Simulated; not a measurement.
# Sr2Bi4, PBE: a self-consistent calculation at fixed positions

Program: an electronic-structure code (development build), plane waves with its own PAW datasets. The cell is a known structure type with other elements put in, then strained and with its atoms displaced. It was generated, and needn't be a real material.

## Input

Lengths are in Å, energies in eV and positions fractional. Keys for the starting density, mixing and convergence are left out.

```yaml
crystal:
  lattice:
    - [2.563689, 4.438388, -0.005138]
    - [-2.558634, 4.43547, 0.00011]
    - [-0.009497, -0.005253, 9.276012]
  atoms:
    - { symbol: Sr, position: [0.421877, 0.336213, 0.232565] }
    - { symbol: Sr, position: [0.698482, 0.722555, 0.748085] }
    - { symbol: Bi, position: [0.945895, 0.99379, 0.009878] }
    - { symbol: Bi, position: [0.014302, 0.007193, 0.513757] }
    - { symbol: Bi, position: [0.33983, 0.340273, 0.753068] }
    - { symbol: Bi, position: [0.636311, 0.726191, 0.305474] }
kpoints:
  mp_grid: { grid: [4, 4, 2], shift: [0.5, 0.5, 0.5] }
magnetization:
  spin_polarized: false
scf:
  occupations: { method: fermi_dirac }
  lower_state_search: "off"
hamiltonian:
  pseudopotentials: { kind: paw }
  xc: pbe
basis:
  ecutwfc: 420
```

## Result

- Free energy: -56674.0662 eV per cell, -9445.6777 eV per atom (its zero depends on the PAW datasets)
- Energy extrapolated to zero smearing: -56673.9869 eV per cell
- Valence electrons: 80
- k-points at the start of the run: 16
- Spin: not polarised

Electrons near each atom are the smooth valence density's integral over a sphere (radii in Å: Sr 1.40, Bi 1.40). The spheres may overlap, only waves up to 11 Å⁻¹ are summed, and the values aren't ionic charges.

| Atom | Electrons |
|---|---|
| Sr 1 | 8.21 |
| Sr 2 | 8.22 |
| Bi 3 | 12.81 |
| Bi 4 | 12.73 |
| Bi 5 | 12.96 |
| Bi 6 | 12.96 |

Long-wave Fourier components of the smooth valence density, as its integral over the cell times exp(-iG·r), in electrons:

| h k l | d, Å | Re | Im |
|---|---|---|---|
| 0 0 1 | 9.276 | -3.52 | 1.22 |
| 0 0 2 | 4.638 | -11.2 | 2.65 |
| 1 0 0 | 4.439 | 0.19 | 4.88 |
| 1 1 0 | 4.437 | 3.71 | 7.61 |
| 0 1 0 | 4.434 | 9.79 | 2.35 |
| 1 0 -1 | 4.007 | -6.43 | -3.45 |
| 1 1 -1 | 4.004 | 8.98 | 12.2 |
| 0 1 1 | 4.002 | 7.07 | -5.11 |
| 1 1 1 | 4.001 | -5.58 | 5.07 |
| 1 0 1 | 4.000 | 8.71 | 5.71 |
| 0 1 -1 | 3.999 | -6.75 | -1.65 |
| 1 0 -2 | 3.210 | 34.9 | 7.00 |
| 1 1 -2 | 3.208 | 22.9 | 2.84 |
| 0 1 2 | 3.207 | 19.5 | -2.95 |

This state isn't known to be the ground state.
